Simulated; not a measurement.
# H10Nb2, PBEsol: a self-consistent calculation at fixed positions

Program: an electronic-structure code (development build), plane waves with its own PAW datasets. The cell is a known structure type with other elements put in, at an estimated volume. It was generated, and needn't be a real material.

## Input

Lengths are in Å, energies in eV and positions fractional. Keys for the starting density, mixing and convergence are left out.

```yaml
crystal:
  lattice:
    - [4.445864, 0.0, 0.0]
    - [-1.975156, 5.713576, 0.0]
    - [-1.802188, -0.693182, 3.601267]
  atoms:
    - { symbol: H, position: [0.38835, 0.14923, 0.87292] }
    - { symbol: H, position: [0.61165, 0.85077, 0.12708] }
    - { symbol: H, position: [0.18661, 0.44153, 0.92188] }
    - { symbol: H, position: [0.81339, 0.55847, 0.07812] }
    - { symbol: H, position: [0.00512, 0.25115, 0.3154] }
    - { symbol: H, position: [0.99488, 0.74885, 0.6846] }
    - { symbol: Nb, position: [0.22431, 0.22421, 0.10658] }
    - { symbol: Nb, position: [0.77569, 0.77579, 0.89342] }
    - { symbol: H, position: [0.18927, 0.95452, 0.24832] }
    - { symbol: H, position: [0.81073, 0.04548, 0.75168] }
    - { symbol: H, position: [0.59212, 0.33643, 0.46177] }
    - { symbol: H, position: [0.40788, 0.66357, 0.53823] }
kpoints:
  mp_grid: { grid: [5, 3, 5], shift: [0.0, 0.0, 0.0] }
magnetization:
  spin_polarized: false
scf:
  occupations: { method: fermi_dirac, width: 0.025 }
  lower_state_search: "off"
hamiltonian:
  pseudopotentials: { kind: paw }
  xc: pbesol
basis:
  ecutwfc: 420
```

## Result

- Free energy: -9132.5755 eV per cell, -761.0480 eV per atom (its zero depends on the PAW datasets)
- Energy extrapolated to zero smearing: -9132.5707 eV per cell
- Valence electrons: 36
- k-points at the start of the run: 38
- Spin: not polarised

Electrons near each atom are the smooth valence density's integral over a sphere (radii in Å: H 0.66, Nb 1.40). The spheres may overlap, only waves up to 11 Å⁻¹ are summed, and the values aren't ionic charges.

| Atom | Electrons |
|---|---|
| H 1 | 0.70 |
| H 2 | 0.70 |
| H 3 | 0.75 |
| H 4 | 0.75 |
| H 5 | 0.68 |
| H 6 | 0.68 |
| Nb 7 | 12.26 |
| Nb 8 | 12.26 |
| H 9 | 0.77 |
| H 10 | 0.77 |
| H 11 | 0.75 |
| H 12 | 0.75 |

Long-wave Fourier components of the smooth valence density, as its integral over the cell times exp(-iG·r), in electrons:

| h k l | d, Å | Re | Im |
|---|---|---|---|
| 0 1 0 | 5.611 | 3.58 | 0.00 |
| 1 -1 0 | 3.811 | 17.0 | 0.00 |
| 1 0 0 | 3.704 | 3.01 | 0.00 |
| 0 0 1 | 3.601 | 13.0 | 0.00 |
| 1 0 -1 | 3.554 | 12.0 | 0.00 |
| 0 1 -1 | 3.330 | 11.4 | 0.00 |
| 1 -1 -1 | 3.264 | 11.8 | 0.00 |
| 0 2 0 | 2.805 | -11.9 | 0.00 |
| 0 1 1 | 2.800 | -5.87 | 0.00 |
| 1 1 -1 | 2.795 | -6.83 | 0.00 |
| 1 -2 0 | 2.791 | 2.51 | 0.00 |
| 1 1 0 | 2.668 | -11.2 | 0.00 |
| 0 2 -1 | 2.449 | -5.25 | 0.00 |
| 1 -2 -1 | 2.411 | -5.30 | 0.00 |

This state isn't known to be the ground state.
